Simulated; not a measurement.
# BaMg2LiSi2, a composed functional: a self-consistent calculation at fixed positions

Program: an electronic-structure code (development build), plane waves with its own PAW datasets. The cell is a crystal's, with a point defect. It was generated, and needn't be a real material.

## Input

Lengths are in Å, energies in eV and positions fractional. Keys for the starting density, mixing and convergence are left out.

```yaml
crystal:
  lattice:
    - [2.231926, 3.924256, -0.007542]
    - [-2.13049, 3.865692, 0.048421]
    - [-2.270457, 1.313809, 8.698617]
  atoms:
    - { symbol: Ba, position: [0.068222, 0.952057, 0.980604] }
    - { symbol: Mg, position: [0.910676, 0.280565, 0.608231] }
    - { symbol: Mg, position: [0.156788, 0.693393, 0.424795] }
    - { symbol: Li, position: [0.45779, 0.105545, 0.317392] }
    - { symbol: Si, position: [0.733969, 0.450043, 0.254846] }
    - { symbol: Si, position: [0.264319, 0.567885, 0.720721] }
kpoints:
  mp_grid: { grid: [5, 5, 2], shift: [0.5, 0.0, 0.0] }
magnetization:
  spin_polarized: false
scf:
  occupations: { method: fermi_dirac, width: 0.0239 }
  lower_state_search: "off"
hamiltonian:
  pseudopotentials: { kind: paw }
  xc: { exchange: pbe, correlation: pbe }
basis:
  ecutwfc: 420
```

## Result

- Free energy: -11273.7611 eV per cell, -1878.9602 eV per atom (its zero depends on the PAW datasets)
- Energy extrapolated to zero smearing: -11273.7569 eV per cell
- Valence electrons: 41
- k-points at the start of the run: 26
- Spin: not polarised

Electrons near each atom are the smooth valence density's integral over a sphere (radii in Å: Ba 1.40, Mg 1.40, Li 1.40, Si 1.40). The spheres may overlap, only waves up to 11 Å⁻¹ are summed, and the values aren't ionic charges.

| Atom | Electrons |
|---|---|
| Ba 1 | 7.40 |
| Mg 2 | 9.00 |
| Mg 3 | 9.04 |
| Li 4 | 2.88 |
| Si 5 | 3.14 |
| Si 6 | 3.18 |

Long-wave Fourier components of the smooth valence density, as its integral over the cell times exp(-iG·r), in electrons:

| h k l | d, Å | Re | Im |
|---|---|---|---|
| 0 0 1 | 8.661 | -9.14 | 0.11 |
| 0 0 2 | 4.331 | 5.93 | 0.95 |
| 1 1 0 | 3.845 | 12.2 | -0.83 |
| 1 0 0 | 3.798 | 13.0 | -4.94 |
| 1 1 1 | 3.741 | 4.03 | 0.99 |
| 0 1 1 | 3.738 | 13.2 | 0.74 |
| 1 0 -1 | 3.707 | -1.57 | -3.47 |
| 0 1 0 | 3.588 | -1.29 | -0.03 |
| 1 1 -1 | 3.324 | -6.62 | -2.92 |
| 0 1 2 | 3.294 | -8.40 | 6.08 |
| 1 0 1 | 3.287 | -6.83 | 5.45 |
| 1 1 2 | 3.133 | -4.61 | 1.50 |
| 1 0 -2 | 3.118 | -0.57 | -0.69 |
| 0 1 -1 | 3.009 | 0.67 | 1.46 |

This state isn't known to be the ground state.
